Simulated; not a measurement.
# Sn2SiMn3Pr3, PBE +U: a self-consistent calculation at fixed positions

Program: an electronic-structure code (development build), plane waves with its own PAW datasets. The cell is a known structure type with other elements put in, then strained and with its atoms displaced. It was generated, and needn't be a real material.

## Input

Lengths are in Å, energies in eV and positions fractional. Keys for the starting density, mixing and convergence are left out.

```yaml
crystal:
  lattice:
    - [7.156099, -0.105343, 0.103364]
    - [-3.669279, 6.211225, -0.176672]
    - [0.063104, -0.088111, 4.680826]
  atoms:
    - { symbol: Sn, position: [0.311378, 0.643791, 0.966221] }
    - { symbol: Sn, position: [0.637461, 0.302959, 0.985887] }
    - { symbol: Si, position: [0.987194, 0.010334, 0.495227] }
    - { symbol: Mn, position: [0.270336, 0.007863, 0.936009] }
    - { symbol: Mn, position: [0.723126, 0.773734, 0.96849] }
    - { symbol: Mn, position: [0.00068, 0.259322, 0.971565] }
    - { symbol: Pr, position: [0.565638, 0.990481, 0.473341] }
    - { symbol: Pr, position: [0.449109, 0.436336, 0.487148] }
    - { symbol: Pr, position: [0.984117, 0.577608, 0.498214] }
kpoints:
  mp_grid: { grid: [3, 3, 4], shift: [0.5, 0.0, 0.5] }
magnetization:
  spin_polarized: true
scf:
  occupations: { method: fermi_dirac }
hamiltonian:
  pseudopotentials: { kind: paw }
  xc: pbe
  hubbard:
    projectors: all-electron-ortho-atomic
    sites:
      - { species: Mn, l: d, u: 5.44, j: 0.47 }
      - { species: Pr, l: f, u: 6.65, j: 0.61 }
basis:
  ecutwfc: 420
```

## Result

- Free energy: -45178.8373 eV per cell, -5019.8708 eV per atom (its zero depends on the PAW datasets)
- Energy extrapolated to zero smearing: -45178.7442 eV per cell
- Valence electrons: 116
- k-points at the start of the run: 18
- Spin: collinear
- Total spin moment of the cell: about 6.3 μB

Electrons near each atom are the smooth valence density's integral over a sphere (radii in Å: Sn 1.40, Si 1.40, Mn 1.40, Pr 1.40). The spheres may overlap, only waves up to 11 Å⁻¹ are summed, and the values aren't ionic charges. The spin moments are the program's own, from other spheres that don't overlap.

| Atom | Electrons | Spin moment, μB |
|---|---|---|
| Sn 1 | 12.68 | -0.03 |
| Sn 2 | 12.69 | -0.01 |
| Si 3 | 3.16 | -0.07 |
| Mn 4 | 14.11 | 4.13 |
| Mn 5 | 13.98 | 4.33 |
| Mn 6 | 14.05 | 4.23 |
| Pr 7 | 10.53 | -2.14 |
| Pr 8 | 10.51 | -2.15 |
| Pr 9 | 10.46 | -2.16 |

Long-wave Fourier components of the smooth valence density, as its integral over the cell times exp(-iG·r), in electrons:

| h k l | d, Å | Re | Im |
|---|---|---|---|
| 1 -1 0 | 6.262 | -5.71 | 2.92 |
| 0 1 0 | 6.153 | -2.08 | -1.51 |
| 1 0 0 | 6.108 | -8.93 | 0.01 |
| 0 0 1 | 4.677 | 29.1 | 10.6 |
| 1 -1 1 | 3.827 | 4.29 | 6.11 |
| 0 1 -1 | 3.794 | 7.62 | -5.83 |
| 1 0 1 | 3.720 | 6.48 | -1.03 |
| 1 0 -1 | 3.706 | -1.15 | -3.63 |
| 1 -1 -1 | 3.672 | 1.93 | 4.48 |
| 0 1 1 | 3.656 | 5.75 | -0.69 |
| 1 -2 0 | 3.603 | 4.91 | -12.7 |
| 2 -1 0 | 3.576 | -4.39 | 15.4 |
| 1 1 0 | 3.515 | -2.26 | -6.93 |
| 2 -2 0 | 3.131 | -8.29 | 6.96 |

This state isn't known to be the ground state. An open f shell has many self-consistent states, and a run often ends in a higher one.
